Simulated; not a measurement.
# O6Na4K2B2, PBE: a self-consistent calculation at fixed positions

Program: an electronic-structure code (development build), plane waves with its own PAW datasets. The cell is disordered. It was generated, and needn't be a real material.

## Input

Lengths are in Å, energies in eV and positions fractional. Keys for the starting density, mixing and convergence are left out.

```yaml
crystal:
  lattice:
    - [6.095069, -0.476748, -0.543021]
    - [-0.656272, 6.080676, -0.745024]
    - [0.35006, 0.400601, 5.094287]
  atoms:
    - { symbol: O, position: [0.7781, 0.050796, 0.494799] }
    - { symbol: O, position: [0.28993, 0.384182, 0.223169] }
    - { symbol: Na, position: [0.513015, 0.69363, 0.05584] }
    - { symbol: Na, position: [0.092877, 0.806693, 0.004013] }
    - { symbol: Na, position: [0.310877, 0.200451, 0.81075] }
    - { symbol: Na, position: [0.455806, 0.096945, 0.310046] }
    - { symbol: O, position: [0.247587, 0.765035, 0.621309] }
    - { symbol: O, position: [0.480255, 0.749669, 0.485313] }
    - { symbol: O, position: [0.07879, 0.151035, 0.140574] }
    - { symbol: O, position: [0.427883, 0.531573, 0.658493] }
    - { symbol: K, position: [0.798579, 0.34368, 0.96372] }
    - { symbol: K, position: [0.854792, 0.668749, 0.485757] }
    - { symbol: B, position: [0.149152, 0.505962, 0.733341] }
    - { symbol: B, position: [0.725147, 0.944481, 0.800845] }
kpoints:
  mp_grid: { grid: [3, 3, 4], shift: [0.0, 0.5, 0.5] }
magnetization:
  spin_polarized: false
scf:
  occupations: { method: gaussian, width: 0.1207 }
  lower_state_search: "off"
hamiltonian:
  pseudopotentials: { kind: paw }
  xc: pbe
basis:
  ecutwfc: 420
```

## Result

- Free energy: -12720.4365 eV per cell, -908.6026 eV per atom (its zero depends on the PAW datasets)
- Energy extrapolated to zero smearing: -12720.4183 eV per cell
- Valence electrons: 96
- k-points at the start of the run: 18
- Spin: not polarised

Electrons near each atom are the smooth valence density's integral over a sphere (radii in Å: O 0.95, Na 1.40, K 1.40, B 1.15). The spheres may overlap, only waves up to 11 Å⁻¹ are summed, and the values aren't ionic charges.

| Atom | Electrons |
|---|---|
| O 1 | 5.51 |
| O 2 | 5.41 |
| Na 3 | 8.61 |
| Na 4 | 8.58 |
| Na 5 | 8.55 |
| Na 6 | 8.47 |
| O 7 | 5.61 |
| O 8 | 5.54 |
| O 9 | 5.44 |
| O 10 | 5.60 |
| K 11 | 8.02 |
| K 12 | 8.07 |
| B 13 | 2.67 |
| B 14 | 2.40 |

Long-wave Fourier components of the smooth valence density, as its integral over the cell times exp(-iG·r), in electrons:

| h k l | d, Å | Re | Im |
|---|---|---|---|
| 0 1 0 | 6.060 | 0.72 | 6.03 |
| 1 0 0 | 6.043 | -9.96 | -11.3 |
| 0 0 1 | 5.112 | 2.20 | 0.51 |
| 1 -1 0 | 4.706 | 4.79 | 3.06 |
| 0 1 -1 | 4.019 | 2.27 | -2.60 |
| 1 0 -1 | 3.973 | 5.65 | -7.54 |
| 1 1 0 | 3.950 | 0.68 | -0.67 |
| 1 0 1 | 3.837 | 9.65 | -3.83 |
| 0 1 1 | 3.805 | -6.46 | -14.3 |
| 1 -1 1 | 3.490 | 4.91 | -6.56 |
| 1 -1 -1 | 3.436 | 2.26 | -3.83 |
| 1 1 -1 | 3.220 | 9.20 | -16.5 |
| 1 1 1 | 3.040 | 4.59 | -2.51 |
| 0 2 0 | 3.030 | -17.3 | -12.2 |

This state isn't known to be the ground state.
